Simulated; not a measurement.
# Rb2Cu2S8Ho4, PBE: a self-consistent calculation at fixed positions

Program: an electronic-structure code (development build), plane waves with its own PAW datasets. The cell is a known structure type with other elements put in, then strained and with its atoms displaced. It was generated, and needn't be a real material.

## Input

Lengths are in Å, energies in eV and positions fractional. Keys for the starting density, mixing and convergence are left out.

```yaml
crystal:
  lattice:
    - [3.968733, -0.004755, -0.005039]
    - [1.992416, -6.674048, 0.07225]
    - [0.017466, 0.15308, -13.748975]
  atoms:
    - { symbol: Rb, position: [0.118063, 0.782619, 0.748039] }
    - { symbol: Rb, position: [0.878795, 0.228581, 0.25197] }
    - { symbol: Cu, position: [0.840067, 0.329783, 0.750795] }
    - { symbol: Cu, position: [0.179834, 0.665416, 0.256899] }
    - { symbol: S, position: [0.271711, 0.469773, 0.391002] }
    - { symbol: S, position: [0.731031, 0.527239, 0.898292] }
    - { symbol: S, position: [0.745134, 0.518812, 0.610287] }
    - { symbol: S, position: [0.263358, 0.464049, 0.108714] }
    - { symbol: Ho, position: [0.37724, 0.259201, 0.928179] }
    - { symbol: Ho, position: [0.658077, 0.728163, 0.438506] }
    - { symbol: Ho, position: [0.615451, 0.726972, 0.067942] }
    - { symbol: Ho, position: [0.369201, 0.273334, 0.563395] }
    - { symbol: S, position: [0.422325, 0.137114, 0.753438] }
    - { symbol: S, position: [0.590239, 0.845389, 0.247839] }
    - { symbol: S, position: [0.994122, 0.014257, 0.003212] }
    - { symbol: S, position: [0.011337, 0.991616, 0.498188] }
kpoints:
  mp_grid: { grid: [5, 3, 2], shift: [0.0, 0.5, 0.5] }
magnetization:
  spin_polarized: false
scf:
  occupations: { method: fermi_dirac }
  lower_state_search: "off"
hamiltonian:
  pseudopotentials: { kind: paw }
  xc: pbe
basis:
  ecutwfc: 420
```

## Result

- Free energy: -72293.2840 eV per cell, -4518.3303 eV per atom (its zero depends on the PAW datasets)
- Energy extrapolated to zero smearing: -72291.9355 eV per cell
- Valence electrons: 188
- k-points at the start of the run: 15
- Spin: not polarised

Electrons near each atom are the smooth valence density's integral over a sphere (radii in Å: Rb 1.40, Cu 1.40, S 1.32, Ho 1.40). The spheres may overlap, only waves up to 11 Å⁻¹ are summed, and the values aren't ionic charges.

| Atom | Electrons |
|---|---|
| Rb 1 | 7.51 |
| Rb 2 | 7.50 |
| Cu 3 | 18.66 |
| Cu 4 | 18.72 |
| S 5 | 5.47 |
| S 6 | 5.42 |
| S 7 | 5.47 |
| S 8 | 5.39 |
| Ho 9 | 19.00 |
| Ho 10 | 18.96 |
| Ho 11 | 18.96 |
| Ho 12 | 18.95 |
| S 13 | 5.48 |
| S 14 | 5.46 |
| S 15 | 5.31 |
| S 16 | 5.34 |

Long-wave Fourier components of the smooth valence density, as its integral over the cell times exp(-iG·r), in electrons:

| h k l | d, Å | Re | Im |
|---|---|---|---|
| 0 0 1 | 13.746 | -1.28 | 0.34 |
| 0 0 2 | 6.873 | 4.69 | 1.86 |
| 0 1 0 | 6.670 | -27.9 | -1.01 |
| 0 1 -1 | 6.055 | -49.8 | -3.30 |
| 0 1 1 | 5.949 | 53.1 | 0.37 |
| 0 1 -2 | 4.841 | 7.19 | 0.20 |
| 0 1 2 | 4.734 | 9.74 | 1.22 |
| 0 0 3 | 4.582 | -1.92 | 0.17 |
| 0 1 -3 | 3.817 | -34.1 | 2.61 |
| 1 1 0 | 3.807 | -15.5 | -0.71 |
| 1 0 0 | 3.801 | -18.9 | 0.38 |
| 0 1 3 | 3.738 | 32.0 | 1.62 |
| 1 0 1 | 3.672 | -11.1 | 0.02 |
| 1 1 -1 | 3.672 | -5.67 | -2.46 |

This state isn't known to be the ground state.
